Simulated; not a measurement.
# PbBa3O, HSE06: a self-consistent calculation at fixed positions

Program: an electronic-structure code (development build), plane waves with its own PAW datasets. The cell is strained, with displaced atoms. It was generated, and needn't be a real material.

## Input

Lengths are in Å, energies in eV and positions fractional. Keys for the starting density, mixing and convergence are left out.

```yaml
crystal:
  lattice:
    - [5.604062, 0.143441, -0.121157]
    - [0.143441, 5.603313, -0.077738]
    - [-0.121157, -0.077738, 5.585353]
  atoms:
    - { symbol: Pb, position: [0.026114, 0.97527, 0.981777] }
    - { symbol: Ba, position: [0.000456, 0.504943, 0.498001] }
    - { symbol: Ba, position: [0.487038, 0.016337, 0.512895] }
    - { symbol: Ba, position: [0.49043, 0.507596, 0.99001] }
    - { symbol: O, position: [0.503194, 0.495474, 0.503748] }
kpoints:
  mp_grid: { grid: [2, 2, 2], shift: [0, 0, 0] }
magnetization:
  spin_polarized: false
scf:
  occupations: { method: fermi_dirac, width: 0.1158 }
hamiltonian:
  pseudopotentials: { kind: paw }
  xc: hse06
basis:
  ecutwfc: 420
```

## Result

The hybrid ran on the mesh above. Its free energy and density were then corrected to a 3×3×3 mesh, by adding the change that a PBE run showed between the two meshes.

- Free energy: -30344.7858 eV per cell, -6068.9572 eV per atom (its zero depends on the PAW datasets)
- Valence electrons: 50
- k-points at the start of the run: 8
- Spin: not polarised

Electrons near each atom are the smooth valence density's integral over a sphere (radii in Å: Pb 1.40, Ba 1.40, O 0.95). The spheres may overlap, only waves up to 11 Å⁻¹ are summed, and the values aren't ionic charges.

| Atom | Electrons |
|---|---|
| Pb 1 | 12.06 |
| Ba 2 | 7.35 |
| Ba 3 | 7.36 |
| Ba 4 | 7.36 |
| O 5 | 5.60 |

Long-wave Fourier components of the smooth valence density, as its integral over the cell times exp(-iG·r), in electrons:

| h k l | d, Å | Re | Im |
|---|---|---|---|
| 0 1 0 | 5.596 | -1.08 | 1.48 |
| 1 0 0 | 5.595 | -1.05 | -2.81 |
| 0 0 1 | 5.580 | -1.00 | 2.39 |
| 1 1 0 | 4.060 | 9.99 | 0.32 |
| 1 0 -1 | 4.037 | 9.48 | -1.75 |
| 0 1 -1 | 4.004 | 9.93 | 1.14 |
| 0 1 1 | 3.901 | 9.50 | 3.32 |
| 1 0 1 | 3.870 | 9.76 | -1.35 |
| 1 -1 0 | 3.861 | 9.29 | -3.75 |
| 1 1 -1 | 3.363 | 15.6 | -1.36 |
| 1 1 1 | 3.208 | 14.5 | 0.75 |
| 1 -1 -1 | 3.192 | 13.6 | -2.01 |
| 1 -1 1 | 3.159 | 14.0 | -0.10 |
| 0 2 0 | 2.798 | 19.8 | 1.28 |

This state isn't known to be the ground state.
